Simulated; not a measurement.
# SiB6N2, Hartree-Fock: a self-consistent calculation at fixed positions

Program: an electronic-structure code (development build), plane waves with its own PAW datasets. The cell is a known structure type with other elements put in, at an estimated volume. It was generated, and needn't be a real material.

## Input

Lengths are in Å, energies in eV and positions fractional. Keys for the starting density, mixing and convergence are left out.

```yaml
crystal:
  lattice:
    - [5.169999, 0.0, 0.0]
    - [-2.585, 4.477354, 0.0]
    - [0.0, 0.0, 4.281406]
  atoms:
    - { symbol: Si, position: [0.0, 0.0, 0.0] }
    - { symbol: B, position: [0.136, 0.864, 0.2] }
    - { symbol: B, position: [0.136, 0.272, 0.2] }
    - { symbol: B, position: [0.728, 0.864, 0.2] }
    - { symbol: B, position: [0.864, 0.136, 0.8] }
    - { symbol: B, position: [0.272, 0.136, 0.8] }
    - { symbol: B, position: [0.864, 0.728, 0.8] }
    - { symbol: "N", position: [0.33333, 0.66667, 0.25] }
    - { symbol: "N", position: [0.66667, 0.33333, 0.75] }
kpoints:
  mp_grid: { grid: [2, 2, 3], shift: [0, 0, 0] }
magnetization:
  spin_polarized: false
scf:
  occupations: { method: cold, width: 0.0114 }
hamiltonian:
  pseudopotentials: { kind: paw }
  xc: hf
basis:
  ecutwfc: 420
```

## Result

The hybrid ran on the mesh above. Its free energy and density were then corrected to a 4×4×4 mesh, by adding the change that a PBE run showed between the two meshes.

- Free energy: -2248.7988 eV per cell, -249.8665 eV per atom (its zero depends on the PAW datasets)
- Valence electrons: 32
- k-points at the start of the run: 4
- Spin: not polarised

Electrons near each atom are the smooth valence density's integral over a sphere (radii in Å: Si 1.40, B 1.15, N 1.02). The spheres may overlap, only waves up to 11 Å⁻¹ are summed, and the values aren't ionic charges.

| Atom | Electrons |
|---|---|
| Si 1 | 8.71 |
| B 2 | 3.16 |
| B 3 | 3.16 |
| B 4 | 3.16 |
| B 5 | 3.16 |
| B 6 | 3.16 |
| B 7 | 3.16 |
| N 8 | 4.79 |
| N 9 | 4.79 |

Long-wave Fourier components of the smooth valence density, as its integral over the cell times exp(-iG·r), in electrons:

| h k l | d, Å | Re | Im |
|---|---|---|---|
| 0 1 0 | 4.477 | 3.03 | 0.00 |
| 1 0 0 | 4.477 | 3.03 | 0.00 |
| 1 -1 0 | 4.477 | 3.03 | 0.00 |
| 0 0 1 | 4.281 | 6.18 | 0.00 |
| 0 1 1 | 3.094 | 9.82 | 0.00 |
| 0 1 -1 | 3.094 | -4.51 | 0.00 |
| 1 0 1 | 3.094 | -4.51 | 0.00 |
| 1 0 -1 | 3.094 | 9.82 | 0.00 |
| 1 -1 1 | 3.094 | 9.82 | 0.00 |
| 1 -1 -1 | 3.094 | -4.51 | 0.00 |
| 1 -2 0 | 2.585 | 6.11 | 0.00 |
| 1 1 0 | 2.585 | 6.11 | 0.00 |
| 2 -1 0 | 2.585 | 6.11 | 0.00 |
| 0 2 0 | 2.239 | -3.49 | 0.00 |

A later search on this cell and these settings reached a lower state, so the state above isn't the ground state.
